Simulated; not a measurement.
# Rh3B2Nd, LDA: a self-consistent calculation at fixed positions

Program: an electronic-structure code (development build), plane waves with its own PAW datasets. The cell is a known structure type with other elements put in, then strained and with its atoms displaced. It was generated, and needn't be a real material.

## Input

Lengths are in Å, energies in eV and positions fractional. Keys for the starting density, mixing and convergence are left out.

```yaml
crystal:
  lattice:
    - [5.432158, 0.002196, 0.010324]
    - [-2.714177, 4.698409, 0.017321]
    - [0.005914, 0.014871, 3.134063]
  atoms:
    - { symbol: Rh, position: [0.50724, 0.014179, 0.51915] }
    - { symbol: Rh, position: [0.512494, 0.502095, 0.533376] }
    - { symbol: Rh, position: [0.012393, 0.502669, 0.495854] }
    - { symbol: B, position: [0.332114, 0.658212, 0.004562] }
    - { symbol: B, position: [0.649111, 0.315454, 0.018114] }
    - { symbol: Nd, position: [0.99921, 0.007379, 0.973443] }
kpoints:
  mp_grid: { grid: [4, 4, 6], shift: [0.0, 0.5, 0.5] }
magnetization:
  spin_polarized: false
scf:
  occupations: { method: gaussian, width: 0.1538 }
  lower_state_search: "off"
hamiltonian:
  pseudopotentials: { kind: paw }
  xc: lda
basis:
  ecutwfc: 420
```

## Result

- Free energy: -26281.9865 eV per cell, -4380.3311 eV per atom (its zero depends on the PAW datasets)
- Energy extrapolated to zero smearing: -26281.8431 eV per cell
- Valence electrons: 71
- k-points at the start of the run: 48
- Spin: not polarised

Electrons near each atom are the smooth valence density's integral over a sphere (radii in Å: Rh 1.40, B 1.15, Nd 1.40). The spheres may overlap, only waves up to 11 Å⁻¹ are summed, and the values aren't ionic charges.

| Atom | Electrons |
|---|---|
| Rh 1 | 16.68 |
| Rh 2 | 16.66 |
| Rh 3 | 16.59 |
| B 4 | 2.95 |
| B 5 | 3.06 |
| Nd 6 | 11.65 |

Long-wave Fourier components of the smooth valence density, as its integral over the cell times exp(-iG·r), in electrons:

| h k l | d, Å | Re | Im |
|---|---|---|---|
| 1 0 0 | 4.705 | -6.31 | 0.55 |
| 1 -1 0 | 4.702 | -6.07 | -0.11 |
| 0 1 0 | 4.699 | -6.09 | -1.47 |
| 0 0 1 | 3.134 | -23.2 | 4.32 |
| 2 -1 0 | 2.716 | -1.80 | 3.18 |
| 1 1 0 | 2.715 | -1.93 | 1.49 |
| 1 -2 0 | 2.713 | -1.94 | -0.93 |
| 0 1 1 | 2.619 | 13.6 | 0.61 |
| 1 0 1 | 2.618 | 13.1 | -2.82 |
| 1 -1 -1 | 2.610 | 13.7 | -1.33 |
| 1 -1 1 | 2.606 | 13.8 | 2.78 |
| 1 0 -1 | 2.599 | 13.3 | 1.90 |
| 0 1 -1 | 2.596 | 13.4 | -0.13 |
| 2 0 0 | 2.352 | 28.5 | -3.45 |

This state isn't known to be the ground state.
